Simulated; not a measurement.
# Ni2Cr4O8, PBE: a self-consistent calculation at fixed positions

Program: an electronic-structure code (development build), plane waves with its own PAW datasets. The cell matches entry 2009226 of the Crystallography Open Database, at 1.015 times its volume per atom.

## Input

Lengths are in Å, energies in eV and positions fractional. Keys for the starting density, mixing and convergence are left out.

```yaml
crystal:
  lattice:
    - [0.0, 4.174768, 4.174768]
    - [4.174768, 0.0, 4.174768]
    - [4.174768, 4.174768, 0.0]
  atoms:
    - { symbol: Ni, position: [0.375, 0.375, 0.375] }
    - { symbol: Ni, position: [0.625, 0.625, 0.625] }
    - { symbol: Cr, position: [0.0, 0.0, 0.5] }
    - { symbol: Cr, position: [0.0, 0.5, 0.0] }
    - { symbol: Cr, position: [0.0, 0.0, 0.0] }
    - { symbol: Cr, position: [0.5, 0.0, 0.0] }
    - { symbol: O, position: [0.2386, 0.2385, 0.2385] }
    - { symbol: O, position: [0.2156, 0.7615, 0.7614] }
    - { symbol: O, position: [0.2385, 0.2386, 0.7844] }
    - { symbol: O, position: [0.7615, 0.2156, 0.7615] }
    - { symbol: O, position: [0.7844, 0.2385, 0.2385] }
    - { symbol: O, position: [0.7615, 0.7614, 0.7615] }
    - { symbol: O, position: [0.2385, 0.7844, 0.2386] }
    - { symbol: O, position: [0.7614, 0.7615, 0.2156] }
kpoints:
  mp_grid: { grid: [4, 4, 4], shift: [0.0, 0.0, 0.0] }
magnetization:
  spin_polarized: false
scf:
  occupations: { method: fermi_dirac }
  lower_state_search: "off"
hamiltonian:
  pseudopotentials: { kind: paw }
  xc: pbe
basis:
  ecutwfc: 420
```

## Result

- Free energy: -29728.6427 eV per cell, -2123.4745 eV per atom (its zero depends on the PAW datasets)
- Energy extrapolated to zero smearing: -29728.3299 eV per cell
- Valence electrons: 140
- k-points at the start of the run: 13
- Spin: not polarised

Electrons near each atom are the smooth valence density's integral over a sphere (radii in Å: Ni 1.38, Cr 1.40, O 0.95). The spheres may overlap, only waves up to 11 Å⁻¹ are summed, and the values aren't ionic charges.

| Atom | Electrons |
|---|---|
| Ni 1 | 17.75 |
| Ni 2 | 17.75 |
| Cr 3 | 14.07 |
| Cr 4 | 14.07 |
| Cr 5 | 14.07 |
| Cr 6 | 14.07 |
| O 7 | 5.70 |
| O 8 | 5.70 |
| O 9 | 5.70 |
| O 10 | 5.70 |
| O 11 | 5.70 |
| O 12 | 5.70 |
| O 13 | 5.70 |
| O 14 | 5.70 |

Long-wave Fourier components of the smooth valence density, as its integral over the cell times exp(-iG·r), in electrons:

| h k l | d, Å | Re | Im |
|---|---|---|---|
| 0 0 1 | 4.821 | 5.39 | 0.00 |
| 0 1 0 | 4.821 | 5.39 | 0.00 |
| 1 0 0 | 4.821 | 5.39 | 0.00 |
| 1 1 1 | 4.821 | -5.39 | 0.00 |
| 0 1 -1 | 2.952 | 27.6 | 0.00 |
| 1 0 -1 | 2.952 | 27.6 | 0.00 |
| 1 1 2 | 2.952 | -27.6 | 0.00 |
| 1 2 1 | 2.952 | -27.6 | 0.00 |
| 1 -1 0 | 2.952 | 27.6 | 0.00 |
| 2 1 1 | 2.952 | -27.6 | 0.00 |
| 0 1 2 | 2.518 | 32.7 | 0.00 |
| 0 2 1 | 2.518 | 32.7 | 0.00 |
| 1 0 2 | 2.518 | 32.7 | 0.00 |
| 1 1 -1 | 2.518 | -32.7 | 0.00 |

This state isn't known to be the ground state.
